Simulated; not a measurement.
# Cs2InNaF6, a composed functional: a self-consistent calculation at fixed positions

Program: an electronic-structure code (development build), plane waves with its own PAW datasets. The cell matches entry 1539079 of the Crystallography Open Database, at 0.998 times its volume per atom.

## Input

Lengths are in Å, energies in eV and positions fractional. Keys for the starting density, mixing and convergence are left out.

```yaml
crystal:
  lattice:
    - [0.0, 4.44966331, 4.44966331]
    - [4.44966331, 0.0, 4.44966331]
    - [4.44966331, 4.44966331, 0.0]
  atoms:
    - { symbol: Cs, position: [0.25, 0.25, 0.25] }
    - { symbol: Cs, position: [0.75, 0.75, 0.75] }
    - { symbol: In, position: [0.0, 0.0, 0.0] }
    - { symbol: Na, position: [0.5, 0.5, 0.5] }
    - { symbol: F, position: [0.771, 0.229, 0.229] }
    - { symbol: F, position: [0.229, 0.771, 0.229] }
    - { symbol: F, position: [0.229, 0.771, 0.771] }
    - { symbol: F, position: [0.771, 0.229, 0.771] }
    - { symbol: F, position: [0.229, 0.229, 0.771] }
    - { symbol: F, position: [0.771, 0.771, 0.229] }
kpoints:
  mp_grid: { grid: [4, 4, 4], shift: [0.0, 0.0, 0.0] }
magnetization:
  spin_polarized: false
scf:
  occupations: { method: fermi_dirac }
  lower_state_search: "off"
hamiltonian:
  pseudopotentials: { kind: paw }
  xc:
    exchange: { pbe: { weight: 1.0, kappa: 0.835, mu: 0.1678 } }
    correlation: pbe
basis:
  ecutwfc: 420
```

## Result

- Free energy: -23107.9495 eV per cell, -2310.7950 eV per atom (its zero depends on the PAW datasets)
- Energy extrapolated to zero smearing: -23107.9495 eV per cell
- Valence electrons: 82
- k-points at the start of the run: 8
- Spin: not polarised

Electrons near each atom are the smooth valence density's integral over a sphere (radii in Å: Cs 1.40, In 1.40, Na 1.40, F 0.96). The spheres may overlap, only waves up to 11 Å⁻¹ are summed, and the values aren't ionic charges.

| Atom | Electrons |
|---|---|
| Cs 1 | 6.71 |
| Cs 2 | 6.71 |
| In 3 | 11.97 |
| Na 4 | 8.26 |
| F 5 | 6.72 |
| F 6 | 6.72 |
| F 7 | 6.72 |
| F 8 | 6.72 |
| F 9 | 6.72 |
| F 10 | 6.72 |

Long-wave Fourier components of the smooth valence density, as its integral over the cell times exp(-iG·r), in electrons:

| h k l | d, Å | Re | Im |
|---|---|---|---|
| 0 0 1 | 5.138 | 7.63 | 0.00 |
| 0 1 0 | 5.138 | 7.63 | 0.00 |
| 1 0 0 | 5.138 | 7.63 | 0.00 |
| 1 1 1 | 5.138 | 7.63 | 0.00 |
| 0 1 1 | 4.450 | 19.8 | 0.00 |
| 1 0 1 | 4.450 | 19.8 | 0.00 |
| 1 1 0 | 4.450 | 19.8 | 0.00 |
| 0 1 -1 | 3.146 | 10.6 | 0.00 |
| 1 0 -1 | 3.146 | 10.6 | 0.00 |
| 1 1 2 | 3.146 | 10.6 | 0.00 |
| 1 -1 0 | 3.146 | 10.6 | 0.00 |
| 1 2 1 | 3.146 | 10.6 | 0.00 |
| 2 1 1 | 3.146 | 10.6 | 0.00 |
| 0 1 2 | 2.683 | -0.80 | 0.00 |

This state isn't known to be the ground state.
